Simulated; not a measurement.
# As3RbHo, a composed functional: a self-consistent calculation at fixed positions

Program: an electronic-structure code (development build), plane waves with its own PAW datasets. The cell is a known structure type with other elements put in, at an estimated volume. It was generated, and needn't be a real material.

## Input

Lengths are in Å, energies in eV and positions fractional. Keys for the starting density, mixing and convergence are left out.

```yaml
crystal:
  lattice:
    - [4.80526657, 0.0, 0.0]
    - [0.0, 4.80526657, 0.0]
    - [0.0, 0.0, 4.80526657]
  atoms:
    - { symbol: As, position: [0.0, 0.5, 0.5] }
    - { symbol: As, position: [0.5, 0.0, 0.5] }
    - { symbol: As, position: [0.5, 0.5, 0.0] }
    - { symbol: Rb, position: [0.0, 0.0, 0.0] }
    - { symbol: Ho, position: [0.5, 0.5, 0.5] }
kpoints:
  mp_grid: { grid: [4, 4, 4], shift: [0.0, 0.0, 0.0] }
magnetization:
  spin_polarized: false
scf:
  occupations: { method: fermi_dirac }
  lower_state_search: "off"
hamiltonian:
  pseudopotentials: { kind: paw }
  xc: { exchange: slater, correlation: pbe }
basis:
  ecutwfc: 420
```

## Result

- Free energy: -28360.1278 eV per cell, -5672.0256 eV per atom (its zero depends on the PAW datasets)
- Energy extrapolated to zero smearing: -28359.9289 eV per cell
- Valence electrons: 75
- k-points at the start of the run: 10
- Spin: not polarised

Electrons near each atom are the smooth valence density's integral over a sphere (radii in Å: As 1.40, Rb 1.40, Ho 1.40). The spheres may overlap, only waves up to 11 Å⁻¹ are summed, and the values aren't ionic charges.

| Atom | Electrons |
|---|---|
| As 1 | 14.14 |
| As 2 | 14.14 |
| As 3 | 14.14 |
| Rb 4 | 7.50 |
| Ho 5 | 20.11 |

Long-wave Fourier components of the smooth valence density, as its integral over the cell times exp(-iG·r), in electrons:

| h k l | d, Å | Re | Im |
|---|---|---|---|
| 0 0 1 | 4.805 | -23.6 | 0.00 |
| 0 1 0 | 4.805 | -23.6 | 0.00 |
| 1 0 0 | 4.805 | -23.6 | 0.00 |
| 0 1 1 | 3.398 | 8.79 | 0.00 |
| 0 1 -1 | 3.398 | 8.79 | 0.00 |
| 1 0 1 | 3.398 | 8.79 | 0.00 |
| 1 0 -1 | 3.398 | 8.79 | 0.00 |
| 1 1 0 | 3.398 | 8.79 | 0.00 |
| 1 -1 0 | 3.398 | 8.79 | 0.00 |
| 1 1 1 | 2.774 | 19.3 | 0.00 |
| 1 1 -1 | 2.774 | 19.3 | 0.00 |
| 1 -1 1 | 2.774 | 19.3 | 0.00 |
| 1 -1 -1 | 2.774 | 19.3 | 0.00 |
| 0 0 2 | 2.403 | 39.5 | 0.00 |

This state isn't known to be the ground state.
